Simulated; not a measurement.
# S6P2Tl2, r2SCAN with spin-orbit coupling: a self-consistent calculation at fixed positions

Program: an electronic-structure code (development build), plane waves with its own PAW datasets. The cell is strained, with displaced atoms. It was generated, and needn't be a real material.

## Input

Lengths are in Å, energies in eV and positions fractional. Keys for the starting density, mixing and convergence are left out.

```yaml
crystal:
  lattice:
    - [0.05986, 6.795835, -0.085494]
    - [4.027838, -3.41941, 4.520411]
    - [3.974452, 3.488303, -4.420813]
  atoms:
    - { symbol: S, position: [0.48994, 0.304352, 0.295391] }
    - { symbol: S, position: [0.484994, 0.696502, 0.70468] }
    - { symbol: P, position: [0.352026, 0.34283, 0.667539] }
    - { symbol: P, position: [0.65578, 0.667882, 0.351358] }
    - { symbol: Tl, position: [0.970591, 0.718333, 0.751104] }
    - { symbol: Tl, position: [0.979998, 0.280569, 0.280483] }
    - { symbol: S, position: [0.433493, 0.203538, 0.800028] }
    - { symbol: S, position: [0.988222, 0.232853, 0.776395] }
    - { symbol: S, position: [0.545664, 0.787437, 0.214083] }
    - { symbol: S, position: [0.023486, 0.796549, 0.215652] }
kpoints:
  mp_grid: { grid: [4, 3, 3], shift: [0.0, 0.5, 0.5] }
magnetization:
  noncollinear: true
  spin_orbit: true
scf:
  occupations: { method: fermi_dirac, width: 0.1043 }
hamiltonian:
  pseudopotentials: { kind: paw_fr }
  xc: r2scan
basis:
  ecutwfc: 500
```

## Result

- Free energy: -29805.6527 eV per cell, -2980.5653 eV per atom (its zero depends on the PAW datasets)
- Energy extrapolated to zero smearing: -29805.6525 eV per cell
- Valence electrons: 72
- k-points at the start of the run: 19
- Spin: spinor wavefunctions, with every site's spin moment under 0.01 μB

Electrons near each atom are the smooth valence density's integral over a sphere (radii in Å: S 1.32, P 1.39, Tl 1.40). The spheres may overlap, only waves up to 11 Å⁻¹ are summed, and the values aren't ionic charges.

| Atom | Electrons |
|---|---|
| S 1 | 5.40 |
| S 2 | 5.54 |
| P 3 | 5.67 |
| P 4 | 5.62 |
| Tl 5 | 11.14 |
| Tl 6 | 11.13 |
| S 7 | 5.51 |
| S 8 | 5.50 |
| S 9 | 5.44 |
| S 10 | 5.49 |

Long-wave Fourier components of the smooth valence density, as the integral over the cell of the density times exp(-iG·r), in electrons:

| h k l | d, Å | Re | Im |
|---|---|---|---|
| 0 1 0 | 6.012 | -6.82 | 0.00 |
| 0 0 1 | 5.861 | -4.27 | 0.32 |
| 1 -1 1 | 5.457 | 8.38 | -0.25 |
| 1 0 0 | 5.324 | 8.01 | 1.66 |
| 1 0 1 | 5.224 | 8.50 | -0.35 |
| 1 -1 0 | 5.133 | 7.89 | -0.08 |
| 0 1 -1 | 4.426 | 9.31 | 2.20 |
| 0 1 1 | 4.000 | -2.45 | 0.51 |
| 1 -2 1 | 3.413 | -4.06 | -0.54 |
| 2 -1 1 | 3.397 | 12.6 | 3.19 |
| 1 -1 2 | 3.382 | -0.79 | -0.08 |
| 1 1 0 | 3.372 | -4.58 | -0.80 |
| 1 0 -1 | 3.294 | -2.52 | -0.60 |
| 1 1 1 | 3.244 | -11.2 | -1.18 |

This state isn't known to be the ground state.
